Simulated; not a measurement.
# Sr4Cr2N6, RPBE +U: a self-consistent calculation at fixed positions

Program: an electronic-structure code (development build), plane waves with its own PAW datasets. The cell is strained, with displaced atoms. It was generated, and needn't be a real material.

## Input

Lengths are in Å, energies in eV and positions fractional. Keys for the starting density, mixing and convergence are left out.

```yaml
crystal:
  lattice:
    - [5.475463, -0.010996, 0.017533]
    - [2.449661, 5.221468, 0.081696]
    - [2.403056, 1.052849, 6.299486]
  atoms:
    - { symbol: Sr, position: [0.359793, 0.054943, 0.791901] }
    - { symbol: Sr, position: [0.672712, 0.934254, 0.198816] }
    - { symbol: Sr, position: [0.082343, 0.698926, 0.675156] }
    - { symbol: Sr, position: [0.933982, 0.29589, 0.334998] }
    - { symbol: Cr, position: [0.365947, 0.559062, 0.173227] }
    - { symbol: Cr, position: [0.638489, 0.44043, 0.815384] }
    - { symbol: "N", position: [0.148379, 0.855181, 0.222969] }
    - { symbol: "N", position: [0.877282, 0.140218, 0.76102] }
    - { symbol: "N", position: [0.310395, 0.42217, 0.985136] }
    - { symbol: "N", position: [0.687715, 0.586422, 0.004605] }
    - { symbol: "N", position: [0.408948, 0.337133, 0.414635] }
    - { symbol: "N", position: [0.606851, 0.670153, 0.578334] }
kpoints:
  mp_grid: { grid: [4, 4, 3], shift: [0.5, 0.5, 0.5] }
magnetization:
  spin_polarized: false
scf:
  occupations: { method: fermi_dirac }
  lower_state_search: "off"
hamiltonian:
  pseudopotentials: { kind: paw }
  xc: rpbe
  hubbard:
    projectors: all-electron-ortho-atomic
    sites: [{ species: Cr, l: d, u_eff: 4.89 }]
basis:
  ecutwfc: 420
```

## Result

- Free energy: -23279.7104 eV per cell, -1939.9759 eV per atom (its zero depends on the PAW datasets)
- Energy extrapolated to zero smearing: -23279.7101 eV per cell
- Valence electrons: 98
- k-points at the start of the run: 24
- Spin: not polarised

Electrons near each atom are the smooth valence density's integral over a sphere (radii in Å: Sr 1.40, Cr 1.40, N 1.02). The spheres may overlap, only waves up to 11 Å⁻¹ are summed, and the values aren't ionic charges.

| Atom | Electrons |
|---|---|
| Sr 1 | 8.16 |
| Sr 2 | 8.14 |
| Sr 3 | 8.18 |
| Sr 4 | 8.16 |
| Cr 5 | 15.65 |
| Cr 6 | 15.45 |
| N 7 | 4.99 |
| N 8 | 4.94 |
| N 9 | 5.01 |
| N 10 | 4.99 |
| N 11 | 4.85 |
| N 12 | 4.88 |

Eigenvalues of the Hubbard occupation matrices (for one spin):

- Cr 5 3d: 0.38 0.42 0.45 0.50 0.69
- Cr 6 3d: 0.36 0.41 0.44 0.49 0.73

Long-wave Fourier components of the smooth valence density, as its integral over the cell times exp(-iG·r), in electrons:

| h k l | d, Å | Re | Im |
|---|---|---|---|
| 0 0 1 | 6.276 | 9.93 | 0.97 |
| 0 1 0 | 5.142 | -19.8 | 0.74 |
| 1 0 0 | 4.787 | -15.2 | 0.22 |
| 1 1 1 | 4.497 | 14.5 | 0.81 |
| 1 0 1 | 4.405 | -18.7 | -1.08 |
| 0 1 1 | 4.382 | -2.34 | 1.05 |
| 1 1 0 | 4.357 | 17.8 | -0.06 |
| 0 1 -1 | 3.667 | -10.7 | 1.37 |
| 1 0 -1 | 3.400 | -0.27 | -0.19 |
| 1 1 2 | 3.211 | -1.96 | -1.22 |
| 0 0 2 | 3.138 | -21.5 | -1.08 |
| 1 1 -1 | 3.062 | -3.52 | 0.98 |
| 1 0 2 | 3.012 | -9.75 | 0.09 |
| 1 -1 0 | 3.012 | 8.50 | 0.75 |

This state isn't known to be the ground state.
